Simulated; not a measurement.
# TaO4, a composed functional: a self-consistent calculation at fixed positions

Program: an electronic-structure code (development build), plane waves with its own PAW datasets. The system is an isolated atom, molecule or cluster in a periodic box.

## Input

Lengths are in Å, energies in eV and positions fractional. Keys for the starting density, mixing and convergence are left out.

```yaml
crystal:
  lattice:
    - [11.811516, 0.0, 0.0]
    - [0.0, 11.811516, 0.0]
    - [0.0, 0.0, 11.811516]
  atoms:
    - { symbol: Ta, position: [0.5, 0.5, 0.5] }
    - { symbol: O, position: [0.602239051, 0.602239051, 0.602239051] }
    - { symbol: O, position: [0.602239051, 0.397760949, 0.397760949] }
    - { symbol: O, position: [0.397760949, 0.602239051, 0.397760949] }
    - { symbol: O, position: [0.397760949, 0.397760949, 0.602239051] }
kpoints:
  mp_grid: { grid: [1, 1, 1], shift: [0.0, 0.0, 0.0] }
magnetization:
  spin_polarized: true
scf:
  occupations: { method: gaussian, width: 0.0234 }
hamiltonian:
  pseudopotentials: { kind: paw }
  xc: { exchange: r2scan, correlation: pbesol }
basis:
  ecutwfc: 500
```

## Result

- Free energy: -12226.2432 eV per cell, -2445.2486 eV per atom (its zero depends on the PAW datasets)
- Energy extrapolated to zero smearing: -12226.2432 eV per cell
- Valence electrons: 37
- k-points at the start of the run: 1 (the crystal's symmetry wasn't imposed)
- Spin: collinear
- Total spin moment of the cell: about 3.0 μB

Electrons near each atom are the smooth valence density's integral over a sphere (radii in Å: Ta 1.40, O 0.95). The spheres may overlap, only waves up to 11 Å⁻¹ are summed, and the values aren't ionic charges. The spin moments are the program's own, from other spheres that don't overlap.

| Atom | Electrons | Spin moment, μB |
|---|---|---|
| Ta 1 | 10.95 | -0.27 |
| O 2 | 5.36 | 0.79 |
| O 3 | 5.36 | 0.79 |
| O 4 | 5.36 | 0.79 |
| O 5 | 5.36 | 0.79 |

Long-wave Fourier components of the smooth valence density, as its integral over the cell times exp(-iG·r), in electrons:

| h k l | d, Å | Re | Im |
|---|---|---|---|
| 0 0 1 | 11.812 | -30.9 | 0.00 |
| 0 1 0 | 11.812 | -31.0 | 0.00 |
| 1 0 0 | 11.812 | -31.0 | 0.00 |
| 0 1 1 | 8.352 | 26.1 | 0.00 |
| 0 1 -1 | 8.352 | 26.1 | 0.00 |
| 1 0 1 | 8.352 | 26.1 | 0.00 |
| 1 0 -1 | 8.352 | 26.1 | 0.00 |
| 1 1 0 | 8.352 | 26.2 | 0.00 |
| 1 -1 0 | 8.352 | 26.2 | 0.00 |
| 1 1 1 | 6.819 | -22.4 | -5.06 |
| 1 1 -1 | 6.819 | -22.4 | 5.06 |
| 1 -1 1 | 6.819 | -22.4 | 5.06 |
| 1 -1 -1 | 6.819 | -22.4 | -5.06 |
| 0 0 2 | 5.906 | 16.4 | 0.00 |

This state isn't known to be the ground state.
